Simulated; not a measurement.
# Br2Zr4, B3LYP: a self-consistent calculation at fixed positions

Program: an electronic-structure code (development build), plane waves with its own PAW datasets. The cell is a known structure type with other elements put in, at an estimated volume. It was generated, and needn't be a real material.

## Input

Lengths are in Å, energies in eV and positions fractional. Keys for the starting density, mixing and convergence are left out.

```yaml
crystal:
  lattice:
    - [-3.621281, 3.621281, 3.124581]
    - [3.621281, -3.621281, 3.124581]
    - [3.621281, 3.621281, -3.124581]
  atoms:
    - { symbol: Br, position: [0.25, 0.25, 0.0] }
    - { symbol: Br, position: [0.75, 0.75, 0.0] }
    - { symbol: Zr, position: [0.6667, 0.1667, 0.8334] }
    - { symbol: Zr, position: [0.1667, 0.3333, 0.5] }
    - { symbol: Zr, position: [0.3333, 0.8333, 0.1666] }
    - { symbol: Zr, position: [0.8333, 0.6667, 0.5] }
kpoints:
  mp_grid: { grid: [2, 2, 2], shift: [0, 0, 0] }
magnetization:
  spin_polarized: false
scf:
  occupations: { method: cold, width: 0.175 }
hamiltonian:
  pseudopotentials: { kind: paw }
  xc: b3lyp
basis:
  ecutwfc: 420
```

## Result

The hybrid ran on the mesh above. Its free energy and density were then corrected to a 4×4×4 mesh, by adding the change that a BLYP run showed between the two meshes.

- Free energy: -22367.3872 eV per cell, -3727.8979 eV per atom (its zero depends on the PAW datasets)
- Valence electrons: 62
- k-points at the start of the run: 4
- Spin: not polarised

Electrons near each atom are the smooth valence density's integral over a sphere (radii in Å: Br 1.40, Zr 1.40). The spheres may overlap, only waves up to 11 Å⁻¹ are summed, and the values aren't ionic charges.

| Atom | Electrons |
|---|---|
| Br 1 | 6.18 |
| Br 2 | 6.18 |
| Zr 3 | 9.72 |
| Zr 4 | 9.72 |
| Zr 5 | 9.72 |
| Zr 6 | 9.72 |

Long-wave Fourier components of the smooth valence density, as its integral over the cell times exp(-iG·r), in electrons:

| h k l | d, Å | Re | Im |
|---|---|---|---|
| 0 0 1 | 5.121 | 0.82 | 0.00 |
| 1 -1 0 | 5.121 | 0.82 | 0.00 |
| 1 -1 1 | 3.621 | -6.68 | 0.00 |
| 1 -1 -1 | 3.621 | -6.68 | 0.00 |
| 1 1 -1 | 3.125 | 18.2 | 0.00 |
| 0 1 1 | 2.876 | 16.3 | 0.00 |
| 0 1 -2 | 2.876 | -16.3 | 0.00 |
| 1 0 1 | 2.876 | -16.3 | 0.00 |
| 1 0 -2 | 2.876 | 16.3 | 0.00 |
| 1 -2 0 | 2.876 | -16.3 | 0.00 |
| 1 -2 1 | 2.876 | 16.3 | 0.00 |
| 2 -1 0 | 2.876 | 16.3 | 0.00 |
| 2 -1 -1 | 2.876 | -16.3 | 0.00 |
| 0 2 -1 | 2.667 | -9.42 | 0.00 |

This state isn't known to be the ground state.
